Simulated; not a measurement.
# V3SeGa, r2SCAN: a self-consistent calculation at fixed positions

Program: an electronic-structure code (development build), plane waves with its own PAW datasets. The system is an isolated atom, molecule or cluster in a periodic box.

## Input

Lengths are in Å, energies in eV and positions fractional. Keys for the starting density, mixing and convergence are left out.

```yaml
crystal:
  lattice:
    - [14.924824, 0.0, 0.0]
    - [0.0, 14.924824, 0.0]
    - [0.0, 0.0, 14.924824]
  atoms:
    - { symbol: V, position: [0.478485365, 0.32977935, 0.478485365], spin: 2 }
    - { symbol: Se, position: [0.5, 0.5, 0.5] }
    - { symbol: V, position: [0.67022065, 0.521514635, 0.478485365], spin: 2 }
    - { symbol: V, position: [0.478485365, 0.521514635, 0.67022065], spin: 2 }
    - { symbol: Ga, position: [0.410867942, 0.589132058, 0.410867942] }
kpoints:
  mp_grid: { grid: [1, 1, 1], shift: [0.0, 0.0, 0.0] }
magnetization:
  spin_polarized: true
scf:
  occupations: { method: fermi_dirac, width: 0.0149 }
hamiltonian:
  pseudopotentials: { kind: paw }
  xc: r2scan
basis:
  ecutwfc: 500
```

## Result

- Free energy: -18008.4777 eV per cell, -3601.6955 eV per atom (its zero depends on the PAW datasets)
- Energy extrapolated to zero smearing: -18008.4776 eV per cell
- Valence electrons: 68
- k-points at the start of the run: 1
- Spin: collinear
- Total spin moment of the cell: about 14.0 μB

Electrons near each atom are the smooth valence density's integral over a sphere (radii in Å: V 1.40, Se 1.40, Ga 1.40). The spheres may overlap, only waves up to 11 Å⁻¹ are summed, and the values aren't ionic charges. The spin moments are the program's own, from other spheres that don't overlap.

| Atom | Electrons | Spin moment, μB |
|---|---|---|
| V 1 | 11.72 | 3.11 |
| Se 2 | 15.27 | -0.01 |
| V 3 | 11.72 | 3.11 |
| V 4 | 11.72 | 3.11 |
| Ga 5 | 11.75 | 0.03 |

Long-wave Fourier components of the smooth valence density, as its integral over the cell times exp(-iG·r), in electrons:

| h k l | d, Å | Re | Im |
|---|---|---|---|
| 0 0 1 | 14.925 | -57.7 | 0.96 |
| 0 1 0 | 14.925 | -57.7 | -0.96 |
| 1 0 0 | 14.925 | -57.7 | 0.96 |
| 0 1 1 | 10.553 | 49.3 | 0.00 |
| 0 1 -1 | 10.553 | 47.6 | 5.42 |
| 1 0 1 | 10.553 | 47.6 | -5.42 |
| 1 0 -1 | 10.553 | 49.3 | 0.00 |
| 1 1 0 | 10.553 | 49.3 | 0.00 |
| 1 -1 0 | 10.553 | 47.6 | -5.42 |
| 1 1 1 | 8.617 | -40.1 | 2.93 |
| 1 1 -1 | 8.617 | -40.1 | -2.93 |
| 1 -1 1 | 8.617 | -39.3 | 13.9 |
| 1 -1 -1 | 8.617 | -40.1 | 2.93 |
| 0 0 2 | 7.462 | 36.6 | 7.07 |

This state isn't known to be the ground state.
